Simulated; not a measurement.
# Rb2Si14, PBE: a self-consistent calculation at fixed positions

Program: an electronic-structure code (development build), plane waves with its own PAW datasets. The cell is disordered. It was generated, and needn't be a real material.

## Input

Lengths are in Å, energies in eV and positions fractional. Keys for the starting density, mixing and convergence are left out.

```yaml
crystal:
  lattice:
    - [4.984407, -0.450241, 1.345369]
    - [-0.850974, 8.766896, 2.17242]
    - [-3.64384, -0.992481, 6.801756]
  atoms:
    - { symbol: Rb, position: [0.329289, 0.314948, 0.582915] }
    - { symbol: Rb, position: [0.189744, 0.567603, 0.924891] }
    - { symbol: Si, position: [0.008309, 0.316584, 0.202511] }
    - { symbol: Si, position: [0.591098, 0.401081, 0.237037] }
    - { symbol: Si, position: [0.422834, 0.15892, 0.08656] }
    - { symbol: Si, position: [0.277856, 0.906106, 0.246448] }
    - { symbol: Si, position: [0.883253, 0.656657, 0.22404] }
    - { symbol: Si, position: [0.058759, 0.923219, 0.916025] }
    - { symbol: Si, position: [0.294764, 0.775047, 0.553226] }
    - { symbol: Si, position: [0.786313, 0.125499, 0.421935] }
    - { symbol: Si, position: [0.802349, 0.807337, 0.495312] }
    - { symbol: Si, position: [0.776757, 0.271252, 0.903697] }
    - { symbol: Si, position: [0.893015, 0.058725, 0.134983] }
    - { symbol: Si, position: [0.685989, 0.739244, 0.794653] }
    - { symbol: Si, position: [0.854285, 0.529434, 0.528731] }
    - { symbol: Si, position: [0.555338, 0.86197, 0.032183] }
kpoints:
  mp_grid: { grid: [4, 2, 3], shift: [0.5, 0.5, 0.5] }
magnetization:
  spin_polarized: false
scf:
  occupations: { method: fermi_dirac }
  lower_state_search: "off"
hamiltonian:
  pseudopotentials: { kind: paw }
  xc: pbe
basis:
  ecutwfc: 420
```

## Result

- Free energy: -15426.3392 eV per cell, -964.1462 eV per atom (its zero depends on the PAW datasets)
- Energy extrapolated to zero smearing: -15426.2351 eV per cell
- Valence electrons: 74
- k-points at the start of the run: 12
- Spin: not polarised

Electrons near each atom are the smooth valence density's integral over a sphere (radii in Å: Rb 1.40, Si 1.40). The spheres may overlap, only waves up to 11 Å⁻¹ are summed, and the values aren't ionic charges.

| Atom | Electrons |
|---|---|
| Rb 1 | 7.54 |
| Rb 2 | 7.57 |
| Si 3 | 3.37 |
| Si 4 | 3.18 |
| Si 5 | 3.18 |
| Si 6 | 3.31 |
| Si 7 | 3.07 |
| Si 8 | 3.13 |
| Si 9 | 3.14 |
| Si 10 | 2.98 |
| Si 11 | 3.18 |
| Si 12 | 3.15 |
| Si 13 | 3.59 |
| Si 14 | 3.29 |
| Si 15 | 3.09 |
| Si 16 | 3.31 |

Long-wave Fourier components of the smooth valence density, as its integral over the cell times exp(-iG·r), in electrons:

| h k l | d, Å | Re | Im |
|---|---|---|---|
| 0 1 0 | 8.961 | -3.32 | 0.53 |
| 0 0 1 | 7.557 | 4.15 | -3.64 |
| 0 1 1 | 6.116 | -1.39 | -2.79 |
| 0 1 -1 | 5.489 | 5.53 | 7.78 |
| 1 0 0 | 5.045 | 2.57 | -1.61 |
| 1 0 -1 | 4.649 | -2.31 | 0.21 |
| 1 -1 0 | 4.569 | -0.32 | 1.09 |
| 0 2 0 | 4.480 | -5.43 | 3.54 |
| 1 -1 -1 | 4.401 | -4.08 | 1.89 |
| 1 1 0 | 4.241 | -2.25 | 6.59 |
| 0 2 1 | 4.053 | 6.38 | -8.07 |
| 1 1 -1 | 3.898 | 8.02 | 2.12 |
| 1 0 1 | 3.854 | 6.72 | -2.48 |
| 0 0 2 | 3.778 | 7.10 | -2.28 |

This state isn't known to be the ground state.
